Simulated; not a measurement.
# S2IrNiTiSb, a composed functional: a self-consistent calculation at fixed positions

Program: an electronic-structure code (development build), plane waves with its own PAW datasets. The cell is a stack of two films. It was generated, and needn't be a real material.

## Input

Lengths are in Å, energies in eV and positions fractional. Keys for the starting density, mixing and convergence are left out.

```yaml
crystal:
  lattice:
    - [4.447045, -0.00138, 0.000461]
    - [-0.001179, 3.798897, 0.000606]
    - [0.000721, 0.001109, 6.958431]
  atoms:
    - { symbol: S, position: [0.374483, 0.177849, 0.053832] }
    - { symbol: S, position: [0.90319, 0.647082, 0.227442] }
    - { symbol: Ir, position: [0.676297, 0.164635, 0.329395] }
    - { symbol: Ni, position: [0.473718, 0.315048, 0.586526] }
    - { symbol: Ti, position: [0.97604, 0.305141, 0.816068] }
    - { symbol: Sb, position: [0.406873, 0.773962, 0.801233] }
kpoints:
  mp_grid: { grid: [4, 5, 3], shift: [0.0, 0.5, 0.0] }
magnetization:
  spin_polarized: false
scf:
  occupations: { method: fermi_dirac, width: 0.0126 }
  lower_state_search: "off"
hamiltonian:
  pseudopotentials: { kind: paw }
  xc: { exchange: r2scan, correlation: pbesol }
basis:
  ecutwfc: 500
```

## Result

- Free energy: -28642.4855 eV per cell, -4773.7476 eV per atom (its zero depends on the PAW datasets)
- Energy extrapolated to zero smearing: -28642.4849 eV per cell
- Valence electrons: 74
- k-points at the start of the run: 31
- Spin: not polarised

Electrons near each atom are the smooth valence density's integral over a sphere (radii in Å: S 1.32, Ir 1.40, Ni 1.38, Ti 1.40, Sb 1.40). The spheres may overlap, only waves up to 11 Å⁻¹ are summed, and the values aren't ionic charges.

| Atom | Electrons |
|---|---|
| S 1 | 5.60 |
| S 2 | 5.52 |
| Ir 3 | 16.32 |
| Ni 4 | 18.32 |
| Ti 5 | 10.72 |
| Sb 6 | 13.47 |

Long-wave Fourier components of the smooth valence density, as its integral over the cell times exp(-iG·r), in electrons:

| h k l | d, Å | Re | Im |
|---|---|---|---|
| 0 0 1 | 6.958 | -7.81 | 11.0 |
| 1 0 0 | 4.447 | -21.2 | 3.56 |
| 0 1 0 | 3.799 | -1.79 | -22.0 |
| 1 0 1 | 3.748 | 29.8 | -12.0 |
| 1 0 -1 | 3.747 | -2.32 | -0.73 |
| 0 0 2 | 3.479 | -13.4 | 5.52 |
| 0 1 1 | 3.335 | 0.35 | 6.03 |
| 0 1 -1 | 3.334 | 4.77 | 21.1 |
| 1 -1 0 | 2.889 | -10.6 | -2.93 |
| 1 1 0 | 2.888 | 6.00 | 7.98 |
| 1 0 2 | 2.740 | -12.9 | 4.64 |
| 1 0 -2 | 2.740 | 1.51 | -14.1 |
| 1 -1 -1 | 2.668 | 3.40 | 7.64 |
| 1 -1 1 | 2.668 | -11.5 | 14.2 |

This state isn't known to be the ground state.
